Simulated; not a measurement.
# Pt4Ge2Cs4, PBE: a self-consistent calculation at fixed positions

Program: an electronic-structure code (development build), plane waves with its own PAW datasets. The cell is a known structure type with other elements put in, at an estimated volume. It was generated, and needn't be a real material.

## Input

Lengths are in Å, energies in eV and positions fractional. Keys for the starting density, mixing and convergence are left out.

```yaml
crystal:
  lattice:
    - [5.242165, 3.070918, 0.0]
    - [5.242165, -3.070918, 0.0]
    - [1.810313, 0.0, -8.422834]
  atoms:
    - { symbol: Pt, position: [0.25906, 0.99462, 0.9992] }
    - { symbol: Pt, position: [0.00538, 0.74094, 0.5008] }
    - { symbol: Pt, position: [0.74094, 0.00538, 0.0008] }
    - { symbol: Pt, position: [0.99462, 0.25906, 0.4992] }
    - { symbol: Ge, position: [0.1215, 0.8785, 0.75] }
    - { symbol: Ge, position: [0.8785, 0.1215, 0.25] }
    - { symbol: Cs, position: [0.4777, 0.2181, 0.6537] }
    - { symbol: Cs, position: [0.7819, 0.5223, 0.8463] }
    - { symbol: Cs, position: [0.5223, 0.7819, 0.3463] }
    - { symbol: Cs, position: [0.2181, 0.4777, 0.1537] }
kpoints:
  mp_grid: { grid: [4, 4, 2], shift: [0.5, 0.5, 0.0] }
magnetization:
  spin_polarized: false
scf:
  occupations: { method: gaussian, width: 0.1098 }
  lower_state_search: "off"
hamiltonian:
  pseudopotentials: { kind: paw }
  xc: pbe
basis:
  ecutwfc: 420
```

## Result

- Free energy: -81364.3751 eV per cell, -8136.4375 eV per atom (its zero depends on the PAW datasets)
- Energy extrapolated to zero smearing: -81364.3522 eV per cell
- Valence electrons: 136
- k-points at the start of the run: 12
- Spin: not polarised

Electrons near each atom are the smooth valence density's integral over a sphere (radii in Å: Pt 1.40, Ge 1.40, Cs 1.40). The spheres may overlap, only waves up to 11 Å⁻¹ are summed, and the values aren't ionic charges.

| Atom | Electrons |
|---|---|
| Pt 1 | 16.84 |
| Pt 2 | 16.84 |
| Pt 3 | 16.84 |
| Pt 4 | 16.84 |
| Ge 5 | 12.71 |
| Ge 6 | 12.71 |
| Cs 7 | 6.75 |
| Cs 8 | 6.75 |
| Cs 9 | 6.75 |
| Cs 10 | 6.75 |

Long-wave Fourier components of the smooth valence density, as its integral over the cell times exp(-iG·r), in electrons:

| h k l | d, Å | Re | Im |
|---|---|---|---|
| 0 1 0 | 5.269 | 36.6 | 0.00 |
| 1 0 0 | 5.269 | 36.6 | 0.00 |
| 1 1 0 | 5.125 | 14.7 | 0.00 |
| 0 1 1 | 4.701 | 14.7 | 0.00 |
| 1 0 1 | 4.701 | -14.7 | 0.00 |
| 0 1 -1 | 4.264 | 31.5 | 0.00 |
| 1 0 -1 | 4.264 | -31.5 | 0.00 |
| 0 0 2 | 4.211 | 25.9 | 0.00 |
| 1 1 2 | 3.652 | -5.26 | 0.00 |
| 0 1 2 | 3.478 | 2.43 | 0.00 |
| 1 0 2 | 3.478 | 2.43 | 0.00 |
| 0 1 -2 | 3.129 | 15.4 | 0.00 |
| 1 0 -2 | 3.129 | 15.4 | 0.00 |
| 1 -1 0 | 3.071 | -3.94 | 0.00 |

This state isn't known to be the ground state.
